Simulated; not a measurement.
# Pt2Sc2O4, PBE: a self-consistent calculation at fixed positions

Program: an electronic-structure code (development build), plane waves with its own PAW datasets. The cell is a known structure type with other elements put in, then strained and with its atoms displaced. It was generated, and needn't be a real material.

## Input

Lengths are in Å, energies in eV and positions fractional. Keys for the starting density, mixing and convergence are left out.

```yaml
crystal:
  lattice:
    - [1.600412, 2.670218, -0.01434]
    - [-1.501857, 2.613317, -0.029705]
    - [0.058868, -0.097425, 12.054997]
  atoms:
    - { symbol: Pt, position: [0.330091, 0.333786, 0.249674] }
    - { symbol: Pt, position: [0.677681, 0.659033, 0.748555] }
    - { symbol: Sc, position: [0.017469, 0.995588, 0.001753] }
    - { symbol: Sc, position: [0.989207, 0.996829, 0.501294] }
    - { symbol: O, position: [0.336302, 0.340992, 0.082473] }
    - { symbol: O, position: [0.673751, 0.66398, 0.585056] }
    - { symbol: O, position: [0.342818, 0.334312, 0.419141] }
    - { symbol: O, position: [0.669954, 0.676016, 0.917566] }
kpoints:
  mp_grid: { grid: [7, 7, 2], shift: [0.0, 0.5, 0.0] }
magnetization:
  spin_polarized: false
scf:
  occupations: { method: fermi_dirac }
  lower_state_search: "off"
hamiltonian:
  pseudopotentials: { kind: paw }
  xc: pbe
basis:
  ecutwfc: 420
```

## Result

- Free energy: -31594.2898 eV per cell, -3949.2862 eV per atom (its zero depends on the PAW datasets)
- Energy extrapolated to zero smearing: -31594.2664 eV per cell
- Valence electrons: 82
- k-points at the start of the run: 50
- Spin: not polarised

Electrons near each atom are the smooth valence density's integral over a sphere (radii in Å: Pt 1.40, Sc 1.40, O 0.95). The spheres may overlap, only waves up to 11 Å⁻¹ are summed, and the values aren't ionic charges.

| Atom | Electrons |
|---|---|
| Pt 1 | 16.89 |
| Pt 2 | 16.94 |
| Sc 3 | 10.55 |
| Sc 4 | 10.55 |
| O 5 | 5.84 |
| O 6 | 5.85 |
| O 7 | 5.82 |
| O 8 | 5.81 |

Long-wave Fourier components of the smooth valence density, as its integral over the cell times exp(-iG·r), in electrons:

| h k l | d, Å | Re | Im |
|---|---|---|---|
| 0 0 1 | 12.053 | -0.10 | 0.10 |
| 0 0 2 | 6.027 | -1.52 | -0.84 |
| 0 0 3 | 4.018 | 0.38 | -0.04 |
| 0 0 4 | 3.013 | 26.1 | 0.24 |
| 1 0 0 | 2.718 | -5.83 | 0.28 |
| 1 0 1 | 2.652 | -23.8 | -0.58 |
| 1 0 -1 | 2.651 | 23.9 | -1.78 |
| 1 1 0 | 2.640 | -6.57 | 0.54 |
| 0 1 0 | 2.631 | -6.72 | 0.24 |
| 1 1 -1 | 2.588 | -22.7 | -0.29 |
| 0 1 -1 | 2.580 | 22.6 | 0.45 |
| 1 1 1 | 2.570 | 22.3 | -1.29 |
| 0 1 1 | 2.562 | -22.1 | -0.04 |
| 1 0 2 | 2.478 | 14.7 | -0.68 |

This state isn't known to be the ground state.
